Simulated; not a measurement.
# Mn2Ca5NaN6O, a composed functional: a self-consistent calculation at fixed positions

Program: an electronic-structure code (development build), plane waves with its own PAW datasets. The cell is a crystal's, with a point defect. It was generated, and needn't be a real material.

## Input

Lengths are in Å, energies in eV and positions fractional. Keys for the starting density, mixing and convergence are left out.

```yaml
crystal:
  lattice:
    - [4.61248, 2.67937, 3.22437]
    - [-4.409428, 2.549078, 3.039097]
    - [-0.011311, -5.051722, 2.983846]
  atoms:
    - { symbol: Mn, position: [0.377721, 0.383082, 0.376068], spin: 4.5 }
    - { symbol: Mn, position: [0.628254, 0.61763, 0.614139], spin: -4.5 }
    - { symbol: Ca, position: [0.196531, 0.346553, 0.888653] }
    - { symbol: Ca, position: [0.903892, 0.210334, 0.35351] }
    - { symbol: Na, position: [0.3594, 0.893537, 0.211128] }
    - { symbol: Ca, position: [0.793416, 0.645554, 0.10107] }
    - { symbol: Ca, position: [0.097398, 0.78286, 0.63522] }
    - { symbol: Ca, position: [0.651159, 0.106454, 0.792352] }
    - { symbol: "N", position: [0.539129, 0.276343, 0.149979] }
    - { symbol: "N", position: [0.15307, 0.538538, 0.270912] }
    - { symbol: "N", position: [0.27918, 0.15813, 0.537326] }
    - { symbol: "N", position: [0.465141, 0.73048, 0.846165] }
    - { symbol: "N", position: [0.840357, 0.466119, 0.708219] }
    - { symbol: "N", position: [0.719649, 0.833198, 0.465286] }
    - { symbol: O, position: [0.99948, 0.01272, 0.989337] }
kpoints:
  mp_grid: { grid: [3, 3, 3], shift: [0.0, 0.0, 0.0] }
magnetization:
  spin_polarized: true
scf:
  occupations: { method: tetrahedron }
hamiltonian:
  pseudopotentials: { kind: paw }
  xc:
    exchange: { pbe: { weight: 1.0, kappa: 1.113, mu: 0.1553 } }
    correlation: pbe
basis:
  ecutwfc: 420
```

## Result

- Free energy: -21093.9279 eV per cell, -1406.2619 eV per atom (its zero depends on the PAW datasets)
- Valence electrons: 125
- k-points at the start of the run: 14
- Spin: collinear
- Total spin moment of the cell: about 0.9 μB

Electrons near each atom are the smooth valence density's integral over a sphere (radii in Å: Mn 1.40, Ca 1.40, Na 1.40, N 1.02, O 0.95). The spheres may overlap, only waves up to 11 Å⁻¹ are summed, and the values aren't ionic charges. The spin moments are the program's own, from other spheres that don't overlap.

| Atom | Electrons | Spin moment, μB |
|---|---|---|
| Mn 1 | 15.71 | 1.03 |
| Mn 2 | 16.14 | -0.56 |
| Ca 3 | 8.63 | 0.01 |
| Ca 4 | 8.59 | 0.01 |
| Na 5 | 8.44 | 0.00 |
| Ca 6 | 8.59 | 0.00 |
| Ca 7 | 8.58 | 0.00 |
| Ca 8 | 8.62 | 0.00 |
| N 9 | 4.75 | 0.03 |
| N 10 | 4.78 | 0.04 |
| N 11 | 4.79 | 0.05 |
| N 12 | 4.70 | -0.01 |
| N 13 | 4.89 | 0.01 |
| N 14 | 4.88 | 0.06 |
| O 15 | 5.56 | 0.01 |

Long-wave Fourier components of the smooth valence density, as its integral over the cell times exp(-iG·r), in electrons:

| h k l | d, Å | Re | Im |
|---|---|---|---|
| 1 0 0 | 6.156 | -10.3 | 1.11 |
| 0 1 0 | 5.858 | -12.8 | -0.40 |
| 0 0 1 | 5.790 | -12.6 | -0.09 |
| 1 -1 0 | 4.507 | 18.3 | 0.27 |
| 1 0 -1 | 4.497 | 19.4 | -1.49 |
| 0 1 -1 | 4.391 | 18.9 | -1.86 |
| 1 1 0 | 4.022 | -3.90 | -1.85 |
| 1 0 1 | 3.985 | -4.19 | 1.18 |
| 0 1 1 | 3.891 | 0.35 | -0.89 |
| 1 1 -1 | 3.586 | -8.74 | 0.38 |
| 1 -1 1 | 3.564 | -10.3 | 2.27 |
| 1 -1 -1 | 3.549 | -11.1 | 0.44 |
| 1 1 1 | 3.079 | 4.57 | -0.73 |
| 2 0 0 | 3.078 | -6.98 | 0.20 |

This state isn't known to be the ground state.
